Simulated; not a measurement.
# BrH3Ba2, r2SCAN: a self-consistent calculation at fixed positions

Program: an electronic-structure code (development build), plane waves with its own PAW datasets. The cell matches entry 7222777 of the Crystallography Open Database, at 1.011 times its volume per atom.

## Input

Lengths are in Å, energies in eV and positions fractional. Keys for the starting density, mixing and convergence are left out.

```yaml
crystal:
  lattice:
    - [2.232911, 3.867514, 0.0]
    - [-2.232911, 3.867514, 0.0]
    - [0.0, 0.0, 7.572986]
  atoms:
    - { symbol: Br, position: [0.0, 0.0, 0.5] }
    - { symbol: H, position: [0.3333, 0.3334, 0.1455] }
    - { symbol: H, position: [0.6667, 0.6666, 0.8545] }
    - { symbol: H, position: [0.0, 0.0, 0.0] }
    - { symbol: Ba, position: [0.3333, 0.3334, 0.80057] }
    - { symbol: Ba, position: [0.6667, 0.6666, 0.19943] }
kpoints:
  mp_grid: { grid: [5, 5, 3], shift: [0.0, 0.0, 0.5] }
magnetization:
  spin_polarized: false
scf:
  occupations: { method: cold, width: 0.0194 }
  lower_state_search: "off"
hamiltonian:
  pseudopotentials: { kind: paw }
  xc: r2scan
basis:
  ecutwfc: 500
```

## Result

- Free energy: -14776.5802 eV per cell, -2462.7634 eV per atom (its zero depends on the PAW datasets)
- Energy extrapolated to zero smearing: -14776.5802 eV per cell
- Valence electrons: 30
- k-points at the start of the run: 24
- Spin: not polarised

Electrons near each atom are the smooth valence density's integral over a sphere (radii in Å: Br 1.40, H 0.66, Ba 1.40). The spheres may overlap, only waves up to 11 Å⁻¹ are summed, and the values aren't ionic charges.

| Atom | Electrons |
|---|---|
| Br 1 | 6.13 |
| H 2 | 0.66 |
| H 3 | 0.66 |
| H 4 | 0.61 |
| Ba 5 | 7.34 |
| Ba 6 | 7.34 |

Long-wave Fourier components of the smooth valence density, as its integral over the cell times exp(-iG·r), in electrons:

| h k l | d, Å | Re | Im |
|---|---|---|---|
| 0 0 1 | 7.573 | 1.30 | 0.00 |
| 0 1 0 | 3.868 | -0.81 | 0.00 |
| 1 0 0 | 3.868 | -0.81 | 0.00 |
| 1 1 0 | 3.868 | -0.81 | 0.00 |
| 0 0 2 | 3.787 | -3.32 | 0.00 |
| 0 1 1 | 3.444 | 1.14 | 0.00 |
| 0 1 -1 | 3.444 | -10.4 | 0.00 |
| 1 0 1 | 3.444 | 1.15 | 0.00 |
| 1 0 -1 | 3.444 | -10.4 | 0.00 |
| 1 1 1 | 3.444 | -10.4 | 0.00 |
| 1 1 -1 | 3.444 | 1.15 | 0.00 |
| 0 1 2 | 2.706 | 7.07 | 0.00 |
| 0 1 -2 | 2.706 | 3.99 | 0.00 |
| 1 0 2 | 2.706 | 7.07 | 0.00 |

This state isn't known to be the ground state.
